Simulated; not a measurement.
# Pa4, r2SCAN: a self-consistent calculation at fixed positions

Program: an electronic-structure code (development build), plane waves with its own PAW datasets. The cell is a known structure type with other elements put in, then strained and with its atoms displaced. It was generated, and needn't be a real material.

## Input

Lengths are in Å, energies in eV and positions fractional. Keys for the starting density, mixing and convergence are left out.

```yaml
crystal:
  lattice:
    - [1.711919, 2.968979, 0.001038]
    - [-1.719115, 2.973133, -0.00111]
    - [0.006956, -0.000135, 11.09601]
  atoms:
    - { symbol: Pa, position: [0.985267, 0.003254, 0.995816] }
    - { symbol: Pa, position: [0.056308, 0.014391, 0.504445] }
    - { symbol: Pa, position: [0.303949, 0.341759, 0.757784] }
    - { symbol: Pa, position: [0.640882, 0.633666, 0.241789] }
kpoints:
  mp_grid: { grid: [6, 6, 2], shift: [0.5, 0.5, 0.5] }
magnetization:
  spin_polarized: false
scf:
  occupations: { method: fermi_dirac }
  lower_state_search: "off"
hamiltonian:
  pseudopotentials: { kind: paw }
  xc: r2scan
basis:
  ecutwfc: 500
```

## Result

- Free energy: -54629.5653 eV per cell, -13657.3913 eV per atom (its zero depends on the PAW datasets)
- Energy extrapolated to zero smearing: -54629.4339 eV per cell
- Valence electrons: 52
- k-points at the start of the run: 36
- Spin: not polarised

Electrons near each atom are the smooth valence density's integral over a sphere (radii in Å: Pa 1.40). The spheres may overlap, only waves up to 11 Å⁻¹ are summed, and the values aren't ionic charges.

| Atom | Electrons |
|---|---|
| Pa 1 | 9.83 |
| Pa 2 | 9.75 |
| Pa 3 | 9.82 |
| Pa 4 | 9.77 |

Long-wave Fourier components of the smooth valence density, as its integral over the cell times exp(-iG·r), in electrons:

| h k l | d, Å | Re | Im |
|---|---|---|---|
| 0 0 1 | 11.096 | 1.21 | 0.65 |
| 0 0 2 | 5.548 | 0.07 | -0.08 |
| 0 0 3 | 3.699 | -1.93 | 1.04 |
| 0 1 0 | 2.974 | 3.57 | -0.95 |
| 1 1 0 | 2.971 | 5.16 | -2.50 |
| 1 0 0 | 2.968 | 4.41 | -1.94 |
| 0 1 -1 | 2.874 | -6.94 | -0.47 |
| 0 1 1 | 2.872 | 6.48 | 1.03 |
| 1 1 -1 | 2.870 | 7.70 | 3.76 |
| 1 1 1 | 2.870 | -7.19 | 0.34 |
| 1 0 1 | 2.868 | 7.33 | 3.32 |
| 1 0 -1 | 2.867 | -7.22 | 0.32 |
| 0 0 4 | 2.774 | 15.5 | 0.02 |
| 0 1 -2 | 2.623 | 10.5 | -0.09 |

This state isn't known to be the ground state.
